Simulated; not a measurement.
# SnMn3O, PBEsol: a self-consistent calculation at fixed positions

Program: an electronic-structure code (development build), plane waves with its own PAW datasets. The cell is a known structure type with other elements put in, then strained and with its atoms displaced. It was generated, and needn't be a real material.

## Input

Lengths are in Å, energies in eV and positions fractional. Keys for the starting density, mixing and convergence are left out.

```yaml
crystal:
  lattice:
    - [4.025483, 0.062339, -0.039974]
    - [0.062339, 4.117083, -0.014061]
    - [-0.039974, -0.014061, 3.830006]
  atoms:
    - { symbol: Sn, position: [0.006143, 0.013281, 0.99028] }
    - { symbol: Mn, position: [0.994313, 0.51567, 0.513852] }
    - { symbol: Mn, position: [0.496444, 0.015389, 0.496054] }
    - { symbol: Mn, position: [0.498139, 0.497141, 0.002931] }
    - { symbol: O, position: [0.489538, 0.497113, 0.486703] }
kpoints:
  mp_grid: { grid: [5, 5, 5], shift: [0.5, 0.0, 0.0] }
magnetization:
  spin_polarized: false
scf:
  occupations: { method: fermi_dirac, width: 0.0116 }
  lower_state_search: "off"
hamiltonian:
  pseudopotentials: { kind: paw }
  xc: pbesol
basis:
  ecutwfc: 420
```

## Result

- Free energy: -18114.7310 eV per cell, -3622.9462 eV per atom (its zero depends on the PAW datasets)
- Energy extrapolated to zero smearing: -18114.7282 eV per cell
- Valence electrons: 65
- k-points at the start of the run: 63
- Spin: not polarised

Electrons near each atom are the smooth valence density's integral over a sphere (radii in Å: Sn 1.40, Mn 1.40, O 0.95). The spheres may overlap, only waves up to 11 Å⁻¹ are summed, and the values aren't ionic charges.

| Atom | Electrons |
|---|---|
| Sn 1 | 12.45 |
| Mn 2 | 14.80 |
| Mn 3 | 14.76 |
| Mn 4 | 15.07 |
| O 5 | 5.79 |

Long-wave Fourier components of the smooth valence density, as its integral over the cell times exp(-iG·r), in electrons:

| h k l | d, Å | Re | Im |
|---|---|---|---|
| 0 1 0 | 4.116 | -6.92 | -1.15 |
| 1 0 0 | 4.024 | -6.87 | -0.69 |
| 0 0 1 | 3.829 | -6.76 | 0.72 |
| 1 1 0 | 2.922 | 1.79 | 1.12 |
| 1 -1 0 | 2.834 | 1.88 | -2.10 |
| 0 1 -1 | 2.813 | 1.70 | -0.64 |
| 1 0 -1 | 2.802 | 1.75 | -2.41 |
| 0 1 1 | 2.794 | 1.51 | -0.87 |
| 1 0 1 | 2.746 | 1.59 | 1.83 |
| 1 1 -1 | 2.345 | 28.7 | -1.39 |
| 1 1 1 | 2.301 | 28.3 | -2.60 |
| 1 -1 -1 | 2.289 | 28.0 | 2.82 |
| 1 -1 1 | 2.268 | 27.9 | 1.58 |
| 0 2 0 | 2.058 | 31.3 | -3.52 |

This state isn't known to be the ground state.
